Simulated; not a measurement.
# PbMo2, r2SCAN: a self-consistent calculation at fixed positions

Program: an electronic-structure code (development build), plane waves with its own PAW datasets. The cell is a known structure type with other elements put in, at an estimated volume. It was generated, and needn't be a real material.

## Input

Lengths are in Å, energies in eV and positions fractional. Keys for the starting density, mixing and convergence are left out.

```yaml
crystal:
  lattice:
    - [0.0, 3.09862421, 3.09862421]
    - [3.09862421, 0.0, 3.09862421]
    - [3.09862421, 3.09862421, 0.0]
  atoms:
    - { symbol: Pb, position: [0.0, 0.0, 0.0] }
    - { symbol: Mo, position: [0.25, 0.25, 0.25] }
    - { symbol: Mo, position: [0.75, 0.75, 0.75] }
kpoints:
  mp_grid: { grid: [5, 5, 5], shift: [0.0, 0.0, 0.0] }
magnetization:
  spin_polarized: false
scf:
  occupations: { method: fermi_dirac }
  lower_state_search: "off"
hamiltonian:
  pseudopotentials: { kind: paw }
  xc: r2scan
basis:
  ecutwfc: 500
```

## Result

- Free energy: -21851.2253 eV per cell, -7283.7418 eV per atom (its zero depends on the PAW datasets)
- Energy extrapolated to zero smearing: -21851.1374 eV per cell
- Valence electrons: 42
- k-points at the start of the run: 10
- Spin: not polarised

Electrons near each atom are the smooth valence density's integral over a sphere (radii in Å: Pb 1.40, Mo 1.40). The spheres may overlap, only waves up to 11 Å⁻¹ are summed, and the values aren't ionic charges.

| Atom | Electrons |
|---|---|
| Pb 1 | 12.75 |
| Mo 2 | 12.63 |
| Mo 3 | 12.63 |

Long-wave Fourier components of the smooth valence density, as its integral over the cell times exp(-iG·r), in electrons:

| h k l | d, Å | Re | Im |
|---|---|---|---|
| 0 0 1 | 3.578 | 8.81 | 0.00 |
| 0 1 0 | 3.578 | 8.81 | 0.00 |
| 1 0 0 | 3.578 | 8.81 | 0.00 |
| 1 1 1 | 3.578 | 8.81 | 0.00 |
| 0 1 1 | 3.099 | -8.12 | 0.00 |
| 1 0 1 | 3.099 | -8.12 | 0.00 |
| 1 1 0 | 3.099 | -8.12 | 0.00 |
| 1 2 1 | 2.191 | 15.1 | 0.00 |
| 2 1 1 | 2.191 | 15.1 | 0.00 |
| 0 1 -1 | 2.191 | 15.1 | 0.00 |
| 1 0 -1 | 2.191 | 15.1 | 0.00 |
| 1 1 2 | 2.191 | 15.1 | 0.00 |
| 1 -1 0 | 2.191 | 15.1 | 0.00 |
| 0 1 2 | 1.869 | 3.64 | 0.00 |

This state isn't known to be the ground state.
